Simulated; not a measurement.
# O12Li4I4, r2SCAN: a self-consistent calculation at fixed positions

Program: an electronic-structure code (development build), plane waves with its own PAW datasets. The cell is a slab in vacuum. It was generated, and needn't be a real material.

## Input

Lengths are in Å, energies in eV and positions fractional. Keys for the starting density, mixing and convergence are left out.

```yaml
crystal:
  lattice:
    - [4.974303, 0.0, 0.0]
    - [-0.019753, 5.284134, 0.0]
    - [0.0, 0.0, 25.06518522]
  atoms:
    - { symbol: O, position: [0.941729, 0.977424, 0.36746433] }
    - { symbol: O, position: [0.910302, 0.431786, 0.54354869] }
    - { symbol: O, position: [0.448253, 0.007546, 0.42940999] }
    - { symbol: O, position: [0.402746, 0.513713, 0.61305537] }
    - { symbol: O, position: [0.941346, 0.859851, 0.47226666] }
    - { symbol: O, position: [0.919329, 0.327268, 0.66088421] }
    - { symbol: O, position: [0.405057, 0.539106, 0.45175883] }
    - { symbol: O, position: [0.403112, 0.021059, 0.64052148] }
    - { symbol: O, position: [0.922799, 0.417576, 0.38938115] }
    - { symbol: O, position: [0.940078, 0.937436, 0.57788052] }
    - { symbol: O, position: [0.426014, 0.680075, 0.34911725] }
    - { symbol: O, position: [0.442486, 0.138641, 0.53548344] }
    - { symbol: Li, position: [0.689482, 0.749269, 0.41281332] }
    - { symbol: Li, position: [0.646098, 0.255612, 0.58078516] }
    - { symbol: Li, position: [0.156383, 0.76068, 0.39627509] }
    - { symbol: Li, position: [0.206822, 0.268398, 0.58351319] }
    - { symbol: I, position: [0.25106, 0.275553, 0.46248515] }
    - { symbol: I, position: [0.204142, 0.727893, 0.65657255] }
    - { symbol: I, position: [0.750557, 0.224233, 0.33911579] }
    - { symbol: I, position: [0.715228, 0.772927, 0.5271792] }
kpoints:
  mp_grid: { grid: [4, 4, 1], shift: [0.0, 0.5, 0.0] }
magnetization:
  spin_polarized: false
scf:
  occupations: { method: gaussian, width: 0.0663 }
  lower_state_search: "off"
hamiltonian:
  pseudopotentials: { kind: paw }
  xc: r2scan
efield:
  axis: 3
  dipole_correction: true
basis:
  ecutwfc: 500
```

## Result

- Free energy: -37730.5708 eV per cell, -1886.5285 eV per atom (its zero depends on the PAW datasets)
- Energy extrapolated to zero smearing: -37730.5496 eV per cell
- Valence electrons: 152
- k-points at the start of the run: 8
- Spin: not polarised

Electrons near each atom are the smooth valence density's integral over a sphere (radii in Å: O 0.95, Li 1.40, I 1.40). The spheres may overlap, only waves up to 11 Å⁻¹ are summed, and the values aren't ionic charges.

| Atom | Electrons |
|---|---|
| O 1 | 5.83 |
| O 2 | 5.61 |
| O 3 | 5.69 |
| O 4 | 5.71 |
| O 5 | 5.74 |
| O 6 | 5.30 |
| O 7 | 6.02 |
| O 8 | 5.61 |
| O 9 | 5.74 |
| O 10 | 5.64 |
| O 11 | 5.39 |
| O 12 | 5.67 |
| Li 13 | 3.74 |
| Li 14 | 4.54 |
| Li 15 | 4.16 |
| Li 16 | 4.22 |
| I 17 | 16.05 |
| I 18 | 15.27 |
| I 19 | 15.64 |
| I 20 | 15.42 |

Long-wave Fourier components of the smooth valence density, as the integral over the cell of the density times exp(-iG·r), in electrons:

| h k l | d, Å | Re | Im |
|---|---|---|---|
| 0 0 1 | 25.065 | -119 | -0.89 |
| 0 0 2 | 12.533 | 45.1 | 1.75 |
| 0 0 3 | 8.355 | 14.6 | -2.42 |
| 0 0 4 | 6.266 | -26.0 | 2.47 |
| 0 1 0 | 5.284 | 2.87 | -1.15 |
| 0 1 1 | 5.170 | -16.4 | -2.72 |
| 0 1 -1 | 5.170 | 10.8 | 3.33 |
| 0 0 5 | 5.013 | 0.13 | -1.49 |
| 1 0 0 | 4.974 | 1.37 | -1.29 |
| 1 0 1 | 4.879 | 17.8 | 2.99 |
| 1 0 -1 | 4.879 | -16.6 | -0.84 |
| 0 1 2 | 4.869 | 17.3 | 3.81 |
| 0 1 -2 | 4.869 | -12.5 | -1.60 |
| 1 0 2 | 4.623 | -19.0 | -0.90 |

This state isn't known to be the ground state.
